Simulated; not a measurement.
# Mn3Ge3Yb3, PBEsol: a self-consistent calculation at fixed positions

Program: an electronic-structure code (development build), plane waves with its own PAW datasets. The cell matches entry 1531474 of the Crystallography Open Database, at 1.025 times its volume per atom.

## Input

Lengths are in Å, energies in eV and positions fractional. Keys for the starting density, mixing and convergence are left out.

```yaml
crystal:
  lattice:
    - [6.96789917, 0.0, 0.0]
    - [-3.48394959, 6.03438219, 0.0]
    - [0.0, 0.0, 4.20897412]
  atoms:
    - { symbol: Mn, position: [0.2347, 0.0, 0.5], spin: 1.35 }
    - { symbol: Mn, position: [0.7653, 0.7653, 0.5], spin: 1.35 }
    - { symbol: Mn, position: [0.0, 0.2347, 0.5], spin: 1.35 }
    - { symbol: Ge, position: [0.3333, 0.6667, 0.5] }
    - { symbol: Ge, position: [0.6667, 0.3333, 0.5] }
    - { symbol: Yb, position: [0.57873, 0.0, 0.0], spin: -0.3 }
    - { symbol: Yb, position: [0.42127, 0.42127, 0.0], spin: -0.3 }
    - { symbol: Yb, position: [0.0, 0.57873, 0.0], spin: -0.3 }
    - { symbol: Ge, position: [0.0, 0.0, 0.0] }
kpoints:
  mp_grid: { grid: [3, 3, 4], shift: [0.0, 0.0, 0.0] }
magnetization:
  spin_polarized: true
scf:
  occupations: { method: fermi_dirac, width: 0.093 }
hamiltonian:
  pseudopotentials: { kind: paw }
  xc: pbesol
basis:
  ecutwfc: 420
```

## Result

- Free energy: -65399.6960 eV per cell, -7266.6329 eV per atom (its zero depends on the PAW datasets)
- Energy extrapolated to zero smearing: -65399.5032 eV per cell
- Valence electrons: 159
- k-points at the start of the run: 19 (the crystal's symmetry wasn't imposed)
- Spin: collinear
- Total spin moment of the cell: about 3.8 μB

Electrons near each atom are the smooth valence density's integral over a sphere (radii in Å: Mn 1.40, Ge 1.40, Yb 1.40). The spheres may overlap, only waves up to 11 Å⁻¹ are summed, and the values aren't ionic charges. The spin moments are the program's own, from other spheres that don't overlap.

| Atom | Electrons | Spin moment, μB |
|---|---|---|
| Mn 1 | 14.22 | -3.44 |
| Mn 2 | 14.23 | 3.42 |
| Mn 3 | 14.22 | 3.42 |
| Ge 4 | 13.09 | -0.02 |
| Ge 5 | 13.09 | -0.02 |
| Yb 6 | 22.07 | 0.10 |
| Yb 7 | 22.07 | 0.09 |
| Yb 8 | 22.07 | 0.09 |
| Ge 9 | 13.11 | -0.02 |

Long-wave Fourier components of the smooth valence density, as its integral over the cell times exp(-iG·r), in electrons:

| h k l | d, Å | Re | Im |
|---|---|---|---|
| 0 1 0 | 6.034 | -0.21 | 0.00 |
| 1 -1 0 | 6.034 | -0.23 | 0.02 |
| 1 0 0 | 6.034 | -0.21 | 0.02 |
| 0 0 1 | 4.209 | 9.80 | 0.00 |
| 1 -2 0 | 3.484 | 1.17 | 11.6 |
| 1 1 0 | 3.484 | 1.17 | 11.6 |
| 2 -1 0 | 3.484 | 1.16 | -11.6 |
| 0 1 1 | 3.452 | -5.91 | 0.00 |
| 0 1 -1 | 3.452 | -5.91 | 0.00 |
| 1 -1 1 | 3.452 | -5.88 | -0.02 |
| 1 -1 -1 | 3.452 | -5.88 | -0.02 |
| 1 0 1 | 3.452 | -5.89 | -0.02 |
| 1 0 -1 | 3.452 | -5.89 | -0.02 |
| 0 2 0 | 3.017 | 24.5 | 0.00 |

This state isn't known to be the ground state.
